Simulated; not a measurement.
# La2BMgO6, r2SCAN: a self-consistent calculation at fixed positions

Program: an electronic-structure code (development build), plane waves with its own PAW datasets. The cell is a known structure type with other elements put in, then strained and with its atoms displaced. It was generated, and needn't be a real material.

## Input

Lengths are in Å, energies in eV and positions fractional. Keys for the starting density, mixing and convergence are left out.

```yaml
crystal:
  lattice:
    - [2.72155, 1.572109, 4.403764]
    - [-2.703281, 1.573082, 4.392082]
    - [0.009977, -3.140412, 4.396211]
  atoms:
    - { symbol: La, position: [0.721493, 0.757967, 0.773629] }
    - { symbol: B, position: [0.526368, 0.477942, 0.491921] }
    - { symbol: Mg, position: [0.964721, 0.996376, 0.006258] }
    - { symbol: O, position: [0.700046, 0.205324, 0.772522] }
    - { symbol: O, position: [0.737401, 0.717263, 0.259561] }
    - { symbol: O, position: [0.262608, 0.738288, 0.688704] }
    - { symbol: O, position: [0.203185, 0.296865, 0.781937] }
    - { symbol: O, position: [0.747265, 0.178777, 0.365493] }
    - { symbol: O, position: [0.337874, 0.739747, 0.22892] }
    - { symbol: La, position: [0.256207, 0.263293, 0.218098] }
kpoints:
  mp_grid: { grid: [4, 4, 4], shift: [0.5, 0.0, 0.5] }
magnetization:
  spin_polarized: false
scf:
  occupations: { method: fermi_dirac }
  lower_state_search: "off"
hamiltonian:
  pseudopotentials: { kind: paw }
  xc: r2scan
basis:
  ecutwfc: 500
```

## Result

- Free energy: -18033.2032 eV per cell, -1803.3203 eV per atom (its zero depends on the PAW datasets)
- Energy extrapolated to zero smearing: -18033.1156 eV per cell
- Valence electrons: 71
- k-points at the start of the run: 32
- Spin: not polarised

Electrons near each atom are the smooth valence density's integral over a sphere (radii in Å: La 1.40, B 1.15, Mg 1.40, O 0.95). The spheres may overlap, only waves up to 11 Å⁻¹ are summed, and the values aren't ionic charges.

| Atom | Electrons |
|---|---|
| La 1 | 8.33 |
| B 2 | 3.01 |
| Mg 3 | 9.86 |
| O 4 | 5.79 |
| O 5 | 5.75 |
| O 6 | 5.66 |
| O 7 | 5.68 |
| O 8 | 5.77 |
| O 9 | 5.71 |
| La 10 | 8.16 |

Long-wave Fourier components of the smooth valence density, as its integral over the cell times exp(-iG·r), in electrons:

| h k l | d, Å | Re | Im |
|---|---|---|---|
| 0 0 1 | 4.437 | 5.37 | 0.59 |
| 1 0 0 | 4.434 | 0.99 | 2.83 |
| 0 1 0 | 4.425 | 6.66 | 0.79 |
| 1 1 1 | 4.397 | -4.24 | 1.11 |
| 1 1 0 | 3.836 | 6.25 | 3.12 |
| 1 0 1 | 3.835 | 7.23 | 0.16 |
| 0 1 1 | 3.821 | 8.34 | -0.23 |
| 0 1 -1 | 2.719 | 3.47 | 0.31 |
| 1 0 -1 | 2.719 | 6.12 | -2.53 |
| 1 -1 0 | 2.712 | 6.11 | 8.53 |
| 2 1 1 | 2.705 | 7.80 | 2.31 |
| 1 1 2 | 2.701 | 8.48 | 0.86 |
| 1 2 1 | 2.696 | 5.73 | 0.70 |
| 1 1 -1 | 2.320 | 4.31 | 0.22 |

This state isn't known to be the ground state.
